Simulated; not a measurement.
# CdSr, a composed functional: a self-consistent calculation at fixed positions

Program: an electronic-structure code (development build), plane waves with its own PAW datasets. The cell is a known structure type with other elements put in, then strained and with its atoms displaced. It was generated, and needn't be a real material.

## Input

Lengths are in Å, energies in eV and positions fractional. Keys for the starting density, mixing and convergence are left out.

```yaml
crystal:
  lattice:
    - [3.853662, -0.092812, 0.043395]
    - [-0.092812, 3.962674, -0.004572]
    - [0.043395, -0.004572, 3.8547]
  atoms:
    - { symbol: Cd, position: [0.007678, 0.008375, 0.993303] }
    - { symbol: Sr, position: [0.581635, 0.526273, 0.544628] }
kpoints:
  mp_grid: { grid: [5, 5, 5], shift: [0.0, 0.0, 0.0] }
magnetization:
  spin_polarized: false
scf:
  occupations: { method: fermi_dirac }
  lower_state_search: "off"
hamiltonian:
  pseudopotentials: { kind: paw }
  xc:
    exchange: { pbe: { weight: 1.0, kappa: 0.619, mu: 0.157 } }
    correlation: { pbe: { weight: 1.0, beta: 0.0844 } }
basis:
  ecutwfc: 420
```

## Result

- Free energy: -11694.6668 eV per cell, -5847.3334 eV per atom (its zero depends on the PAW datasets)
- Energy extrapolated to zero smearing: -11694.6493 eV per cell
- Valence electrons: 30
- k-points at the start of the run: 63
- Spin: not polarised

Electrons near each atom are the smooth valence density's integral over a sphere (radii in Å: Cd 1.40, Sr 1.40). The spheres may overlap, only waves up to 11 Å⁻¹ are summed, and the values aren't ionic charges.

| Atom | Electrons |
|---|---|
| Cd 1 | 18.76 |
| Sr 2 | 8.08 |

Long-wave Fourier components of the smooth valence density, as its integral over the cell times exp(-iG·r), in electrons:

| h k l | d, Å | Re | Im |
|---|---|---|---|
| 0 1 0 | 3.959 | 9.72 | 0.17 |
| 0 0 1 | 3.854 | 9.82 | 2.30 |
| 1 0 0 | 3.850 | 10.3 | 2.17 |
| 1 -1 0 | 2.828 | 16.9 | -1.39 |
| 0 1 -1 | 2.764 | 16.7 | -0.72 |
| 0 1 1 | 2.760 | 16.3 | -1.90 |
| 1 0 1 | 2.755 | 15.5 | -3.00 |
| 1 1 0 | 2.697 | 15.5 | -3.75 |
| 1 0 -1 | 2.694 | 16.2 | -2.04 |
| 1 -1 1 | 2.299 | 8.10 | 2.39 |
| 1 -1 -1 | 2.261 | 7.44 | -0.19 |
| 1 1 1 | 2.225 | 8.60 | 1.86 |
| 1 1 -1 | 2.195 | 7.42 | -0.32 |
| 0 2 0 | 1.980 | 11.2 | -1.68 |

This state isn't known to be the ground state.
